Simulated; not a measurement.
# InBi, PBE: a self-consistent calculation at fixed positions

Program: an electronic-structure code (development build), plane waves with its own PAW datasets. The cell is a known structure type with other elements put in, then strained and with its atoms displaced. It was generated, and needn't be a real material.

## Input

Lengths are in Å, energies in eV and positions fractional. Keys for the starting density, mixing and convergence are left out.

```yaml
crystal:
  lattice:
    - [3.742099, -0.00522, -0.002472]
    - [-1.87557, 3.256179, -0.000709]
    - [-1.875594, 1.084373, 4.602267]
  atoms:
    - { symbol: In, position: [0.520212, 0.497305, 0.490984] }
    - { symbol: Bi, position: [0.976804, 0.031893, 0.975739] }
kpoints:
  mp_grid: { grid: [6, 6, 4], shift: [0.0, 0.5, 0.5] }
magnetization:
  spin_polarized: false
scf:
  occupations: { method: fermi_dirac }
  lower_state_search: "off"
hamiltonian:
  pseudopotentials: { kind: paw }
  xc: pbe
basis:
  ecutwfc: 420
```

## Result

- Free energy: -17994.0082 eV per cell, -8997.0041 eV per atom (its zero depends on the PAW datasets)
- Energy extrapolated to zero smearing: -17993.9875 eV per cell
- Valence electrons: 28
- k-points at the start of the run: 72
- Spin: not polarised

Electrons near each atom are the smooth valence density's integral over a sphere (radii in Å: In 1.40, Bi 1.40). The spheres may overlap, only waves up to 11 Å⁻¹ are summed, and the values aren't ionic charges.

| Atom | Electrons |
|---|---|
| In 1 | 11.43 |
| Bi 2 | 12.82 |

Long-wave Fourier components of the smooth valence density, as its integral over the cell times exp(-iG·r), in electrons:

| h k l | d, Å | Re | Im |
|---|---|---|---|
| 0 0 1 | 4.602 | 0.98 | 1.12 |
| 0 1 0 | 3.168 | 0.25 | -1.79 |
| 1 -1 -1 | 3.162 | 0.43 | 3.17 |
| 1 0 0 | 3.153 | 0.40 | 2.20 |
| 0 1 1 | 2.942 | 15.1 | 0.18 |
| 1 -1 0 | 2.938 | 14.5 | 1.54 |
| 1 0 -1 | 2.935 | 14.9 | -1.40 |
| 0 1 -1 | 2.369 | 11.3 | -2.23 |
| 1 -1 -2 | 2.366 | 11.5 | -1.27 |
| 1 0 1 | 2.360 | 11.4 | 1.28 |
| 0 0 2 | 2.301 | 10.9 | 2.30 |
| 0 1 2 | 2.104 | -0.28 | -0.15 |
| 1 0 -2 | 2.103 | -0.21 | 0.44 |
| 1 -1 1 | 2.103 | -0.85 | 2.70 |

This state isn't known to be the ground state.
